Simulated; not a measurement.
# Yb4Br8, PBE: a self-consistent calculation at fixed positions

Program: an electronic-structure code (development build), plane waves with its own PAW datasets. The cell is strained, with displaced atoms. It was generated, and needn't be a real material.

## Input

Lengths are in Å, energies in eV and positions fractional. Keys for the starting density, mixing and convergence are left out.

```yaml
crystal:
  lattice:
    - [6.543923, 0.012968, -0.328717]
    - [-0.20311, 6.925921, 4.248086]
    - [-0.230221, -6.902541, 4.21101]
  atoms:
    - { symbol: Yb, position: [0.009925, 0.001128, 0.997172] }
    - { symbol: Yb, position: [0.963189, 0.48421, 0.514664] }
    - { symbol: Yb, position: [0.483882, 0.521142, 0.012192] }
    - { symbol: Yb, position: [0.531392, 0.978222, 0.486288] }
    - { symbol: Br, position: [0.282676, 0.686892, 0.331041] }
    - { symbol: Br, position: [0.240879, 0.220013, 0.839433] }
    - { symbol: Br, position: [0.688505, 0.798873, 0.164752] }
    - { symbol: Br, position: [0.750278, 0.332181, 0.631057] }
    - { symbol: Br, position: [0.73667, 0.316699, 0.169908] }
    - { symbol: Br, position: [0.74429, 0.826661, 0.658849] }
    - { symbol: Br, position: [0.197819, 0.172824, 0.322278] }
    - { symbol: Br, position: [0.22585, 0.656273, 0.837673] }
kpoints:
  mp_grid: { grid: [3, 3, 3], shift: [0.5, 0.0, 0.0] }
magnetization:
  spin_polarized: false
scf:
  occupations: { method: fermi_dirac }
  lower_state_search: "off"
hamiltonian:
  pseudopotentials: { kind: paw }
  xc: pbe
basis:
  ecutwfc: 420
```

## Result

- Free energy: -77464.3852 eV per cell, -6455.3654 eV per atom (its zero depends on the PAW datasets)
- Energy extrapolated to zero smearing: -77464.3741 eV per cell
- Valence electrons: 152
- k-points at the start of the run: 14
- Spin: not polarised

Electrons near each atom are the smooth valence density's integral over a sphere (radii in Å: Yb 1.40, Br 1.40). The spheres may overlap, only waves up to 11 Å⁻¹ are summed, and the values aren't ionic charges.

| Atom | Electrons |
|---|---|
| Yb 1 | 22.11 |
| Yb 2 | 22.33 |
| Yb 3 | 22.40 |
| Yb 4 | 22.24 |
| Br 5 | 6.22 |
| Br 6 | 6.17 |
| Br 7 | 6.38 |
| Br 8 | 6.33 |
| Br 9 | 6.14 |
| Br 10 | 6.20 |
| Br 11 | 6.20 |
| Br 12 | 6.19 |

Long-wave Fourier components of the smooth valence density, as the integral over the cell of the density times exp(-iG·r), in electrons:

| h k l | d, Å | Re | Im |
|---|---|---|---|
| 0 1 0 | 7.214 | -2.55 | 3.18 |
| 0 0 1 | 7.178 | -0.49 | -2.67 |
| 0 1 -1 | 6.914 | -1.63 | 5.36 |
| 1 0 0 | 6.519 | -1.09 | 5.67 |
| 1 -1 0 | 5.053 | 1.42 | 12.2 |
| 1 0 -1 | 5.053 | -0.74 | -22.0 |
| 1 1 -1 | 4.753 | 81.8 | 8.94 |
| 1 -1 1 | 4.733 | 80.6 | -0.73 |
| 1 1 0 | 4.646 | 0.96 | -10.3 |
| 1 0 1 | 4.626 | -0.32 | -6.33 |
| 0 1 1 | 4.213 | 0.34 | -1.15 |
| 0 2 -1 | 4.054 | 1.86 | -16.8 |
| 0 1 -2 | 4.034 | 0.43 | -7.37 |
| 1 -1 -1 | 3.714 | 70.3 | 0.92 |

This state isn't known to be the ground state.
